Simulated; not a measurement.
# CHf, PBE: a self-consistent calculation at fixed positions

Program: an electronic-structure code (development build), plane waves with its own PAW datasets. The cell is strained, with displaced atoms. It was generated, and needn't be a real material.

## Input

Lengths are in Å, energies in eV and positions fractional. Keys for the starting density, mixing and convergence are left out.

```yaml
crystal:
  lattice:
    - [0.012569, 2.367086, 2.346146]
    - [2.367326, 0.0038, 2.354915]
    - [2.359284, 2.367813, 0.011842]
  atoms:
    - { symbol: C, position: [0.986373, 0.984136, 0.00479] }
    - { symbol: Hf, position: [0.547178, 0.459047, 0.504503] }
kpoints:
  mp_grid: { grid: [7, 7, 7], shift: [0.5, 0.0, 0.0] }
magnetization:
  spin_polarized: false
scf:
  occupations: { method: fermi_dirac }
  lower_state_search: "off"
hamiltonian:
  pseudopotentials: { kind: paw }
  xc: pbe
basis:
  ecutwfc: 420
```

## Result

- Free energy: -15974.0292 eV per cell, -7987.0146 eV per atom (its zero depends on the PAW datasets)
- Energy extrapolated to zero smearing: -15974.0265 eV per cell
- Valence electrons: 30
- k-points at the start of the run: 172
- Spin: not polarised

Electrons near each atom are the smooth valence density's integral over a sphere (radii in Å: C 1.06, Hf 1.40). The spheres may overlap, only waves up to 11 Å⁻¹ are summed, and the values aren't ionic charges.

| Atom | Electrons |
|---|---|
| C 1 | 3.86 |
| Hf 2 | 24.19 |

Long-wave Fourier components of the smooth valence density, as its integral over the cell times exp(-iG·r), in electrons:

| h k l | d, Å | Re | Im |
|---|---|---|---|
| 1 1 1 | 2.731 | -14.1 | 1.45 |
| 0 1 0 | 2.725 | -13.5 | -3.93 |
| 0 0 1 | 2.713 | -14.0 | 0.39 |
| 1 0 0 | 2.712 | -13.3 | 4.94 |
| 1 0 1 | 2.365 | 15.4 | -4.48 |
| 0 1 1 | 2.357 | 15.8 | 3.38 |
| 1 1 0 | 2.345 | 16.0 | -0.22 |
| 1 1 2 | 1.671 | 10.1 | -0.82 |
| 1 2 1 | 1.669 | 9.92 | 1.95 |
| 1 -1 0 | 1.668 | 8.70 | -4.96 |
| 2 1 1 | 1.666 | 9.45 | -3.18 |
| 0 1 -1 | 1.664 | 9.66 | 2.73 |
| 1 0 -1 | 1.655 | 9.64 | -2.39 |
| 2 1 2 | 1.427 | -6.25 | 2.78 |

This state isn't known to be the ground state.
